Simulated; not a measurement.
# ZnS, r2SCAN: a self-consistent calculation at fixed positions

Program: an electronic-structure code (development build), plane waves with its own PAW datasets. The cell is a known structure type with other elements put in, at an estimated volume. It was generated, and needn't be a real material.

## Input

Lengths are in Å, energies in eV and positions fractional. Keys for the starting density, mixing and convergence are left out.

```yaml
crystal:
  lattice:
    - [0.0, 2.643673, 2.643673]
    - [2.643673, 0.0, 2.643673]
    - [2.643673, 2.643673, 0.0]
  atoms:
    - { symbol: Zn, position: [0.0, 0.0, 0.0] }
    - { symbol: S, position: [0.5, 0.5, 0.5] }
kpoints:
  mp_grid: { grid: [6, 6, 6], shift: [0.0, 0.0, 0.0] }
magnetization:
  spin_polarized: false
scf:
  occupations: { method: fermi_dirac }
  lower_state_search: "off"
hamiltonian:
  pseudopotentials: { kind: paw }
  xc: r2scan
basis:
  ecutwfc: 500
```

## Result

- Free energy: -4232.6726 eV per cell, -2116.3363 eV per atom (its zero depends on the PAW datasets)
- Energy extrapolated to zero smearing: -4232.6679 eV per cell
- Valence electrons: 18
- k-points at the start of the run: 16
- Spin: not polarised

Electrons near each atom are the smooth valence density's integral over a sphere (radii in Å: Zn 1.40, S 1.32). The spheres may overlap, only waves up to 11 Å⁻¹ are summed, and the values aren't ionic charges.

| Atom | Electrons |
|---|---|
| Zn 1 | 10.98 |
| S 2 | 5.32 |

Long-wave Fourier components of the smooth valence density, as its integral over the cell times exp(-iG·r), in electrons:

| h k l | d, Å | Re | Im |
|---|---|---|---|
| 0 0 1 | 3.053 | 5.72 | 0.00 |
| 0 1 0 | 3.053 | 5.72 | 0.00 |
| 1 0 0 | 3.053 | 5.72 | 0.00 |
| 1 1 1 | 3.053 | 5.72 | 0.00 |
| 0 1 1 | 2.644 | 9.83 | 0.00 |
| 1 0 1 | 2.644 | 9.83 | 0.00 |
| 1 1 0 | 2.644 | 9.83 | 0.00 |
| 0 1 -1 | 1.869 | 6.63 | 0.00 |
| 1 0 -1 | 1.869 | 6.63 | 0.00 |
| 1 1 2 | 1.869 | 6.63 | 0.00 |
| 1 2 1 | 1.869 | 6.63 | 0.00 |
| 1 -1 0 | 1.869 | 6.63 | 0.00 |
| 2 1 1 | 1.869 | 6.63 | 0.00 |
| 0 1 2 | 1.594 | 5.22 | 0.00 |

This state isn't known to be the ground state.
